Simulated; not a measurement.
# F4Cs2Ag, r2SCAN: a self-consistent calculation at fixed positions

Program: an electronic-structure code (development build), plane waves with its own PAW datasets. The cell is a slab in vacuum. It was generated, and needn't be a real material.

## Input

Lengths are in Å, energies in eV and positions fractional. Keys for the starting density, mixing and convergence are left out.

```yaml
crystal:
  lattice:
    - [8.011809, 0.0, 0.0]
    - [2.749796, -6.040603, 0.0]
    - [0.0, 0.0, 12.134219]
  atoms:
    - { symbol: F, position: [0.693975, 0.021765, 0.062242] }
    - { symbol: F, position: [0.29876, 0.705519, 0.063308] }
    - { symbol: Cs, position: [0.28204, 0.233029, 0.078604] }
    - { symbol: Cs, position: [0.715849, 0.536895, 0.069738] }
    - { symbol: F, position: [0.993281, 0.123024, 0.20133] }
    - { symbol: F, position: [0.009181, 0.621585, 0.198093] }
    - { symbol: Ag, position: [0.992919, 0.8769, 0.060805] }
kpoints:
  mp_grid: { grid: [3, 3, 1], shift: [0.0, 0.0, 0.0] }
magnetization:
  spin_polarized: false
scf:
  occupations: { method: cold, width: 0.1196 }
  lower_state_search: "off"
hamiltonian:
  pseudopotentials: { kind: paw }
  xc: r2scan
basis:
  ecutwfc: 500
```

## Result

- Free energy: -22215.8706 eV per cell, -3173.6958 eV per atom (its zero depends on the PAW datasets)
- Energy extrapolated to zero smearing: -22215.8635 eV per cell
- Valence electrons: 65
- k-points at the start of the run: 5
- Spin: not polarised

Electrons near each atom are the smooth valence density's integral over a sphere (radii in Å: F 0.96, Cs 1.40, Ag 1.40). The spheres may overlap, only waves up to 11 Å⁻¹ are summed, and the values aren't ionic charges.

| Atom | Electrons |
|---|---|
| F 1 | 6.65 |
| F 2 | 6.64 |
| Cs 3 | 6.67 |
| Cs 4 | 6.67 |
| F 5 | 6.60 |
| F 6 | 6.61 |
| Ag 7 | 17.72 |

Long-wave Fourier components of the smooth valence density, as its integral over the cell times exp(-iG·r), in electrons:

| h k l | d, Å | Re | Im |
|---|---|---|---|
| 0 0 1 | 12.134 | 48.8 | -33.2 |
| 1 0 0 | 7.292 | 23.9 | 0.52 |
| 1 0 1 | 6.250 | 13.0 | -15.8 |
| 1 0 -1 | 6.250 | 13.5 | 17.3 |
| 0 0 2 | 6.067 | 18.5 | -39.8 |
| 1 1 0 | 6.041 | 10.7 | 13.3 |
| 0 1 0 | 6.041 | 11.2 | 12.4 |
| 1 1 1 | 5.408 | 14.8 | 8.44 |
| 1 1 -1 | 5.408 | 4.89 | 15.9 |
| 0 1 1 | 5.408 | 14.4 | 7.75 |
| 0 1 -1 | 5.408 | 6.34 | 15.6 |
| 1 0 2 | 4.664 | -3.80 | -12.7 |
| 1 0 -2 | 4.664 | -3.62 | 14.8 |
| 1 1 2 | 4.281 | 16.5 | 2.55 |

This state isn't known to be the ground state.
